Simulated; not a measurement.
# GaCo2, r2SCANh: a self-consistent calculation at fixed positions

Program: an electronic-structure code (development build), plane waves with its own PAW datasets. The cell is a known structure type with other elements put in, at an estimated volume. It was generated, and needn't be a real material.

## Input

Lengths are in Å, energies in eV and positions fractional. Keys for the starting density, mixing and convergence are left out.

```yaml
crystal:
  lattice:
    - [2.92382266, 0.0, 0.0]
    - [-1.46191183, 2.5321067, 0.0]
    - [0.0, 0.0, 4.14973766]
  atoms:
    - { symbol: Ga, position: [0.0, 0.0, 0.0], spin: 0.0 }
    - { symbol: Co, position: [0.3333, 0.6667, 0.7121], spin: 3.0 }
    - { symbol: Co, position: [0.6667, 0.3333, 0.2879], spin: 3.0 }
kpoints:
  mp_grid: { grid: [4, 4, 3], shift: [0, 0, 0] }
magnetization:
  spin_polarized: true
scf:
  occupations: { method: fermi_dirac }
hamiltonian:
  pseudopotentials: { kind: paw }
  xc: r2scanh
basis:
  ecutwfc: 500
```

## Result

The hybrid ran on the mesh above. Its free energy and density were then corrected to a 7×7×4 mesh, by adding the change that an r2SCAN run showed between the two meshes.

- Free energy: -14046.0195 eV per cell, -4682.0065 eV per atom (its zero depends on the PAW datasets)
- Valence electrons: 47
- Spin: collinear
- Total spin moment of the cell: about 2.4 μB

Electrons near each atom are the smooth valence density's integral over a sphere (radii in Å: Ga 1.40, Co 1.39). The spheres may overlap, only waves up to 11 Å⁻¹ are summed, and the values aren't ionic charges. The spin moments are the program's own, from other spheres that don't overlap.

| Atom | Electrons | Spin moment, μB |
|---|---|---|
| Ga 1 | 14.22 | -0.05 |
| Co 2 | 17.57 | 1.32 |
| Co 3 | 17.57 | 1.32 |

Long-wave Fourier components of the smooth valence density, as its integral over the cell times exp(-iG·r), in electrons:

| h k l | d, Å | Re | Im |
|---|---|---|---|
| 0 0 1 | 4.150 | 3.78 | 0.00 |
| 0 1 0 | 2.532 | -3.23 | -0.03 |
| 1 0 0 | 2.532 | -3.23 | -0.03 |
| 1 -1 0 | 2.532 | -3.22 | 0.00 |
| 0 1 1 | 2.162 | -7.54 | 0.05 |
| 0 1 -1 | 2.162 | 27.0 | 0.00 |
| 1 0 1 | 2.162 | 27.0 | 0.00 |
| 1 0 -1 | 2.162 | -7.54 | 0.05 |
| 1 -1 1 | 2.162 | -7.47 | 0.00 |
| 1 -1 -1 | 2.162 | 26.9 | 0.00 |
| 0 0 2 | 2.075 | -10.5 | 0.00 |
| 0 1 2 | 1.605 | 18.7 | 0.07 |
| 0 1 -2 | 1.605 | 6.48 | -0.06 |
| 1 0 2 | 1.605 | 6.48 | -0.06 |

This state isn't known to be the ground state.
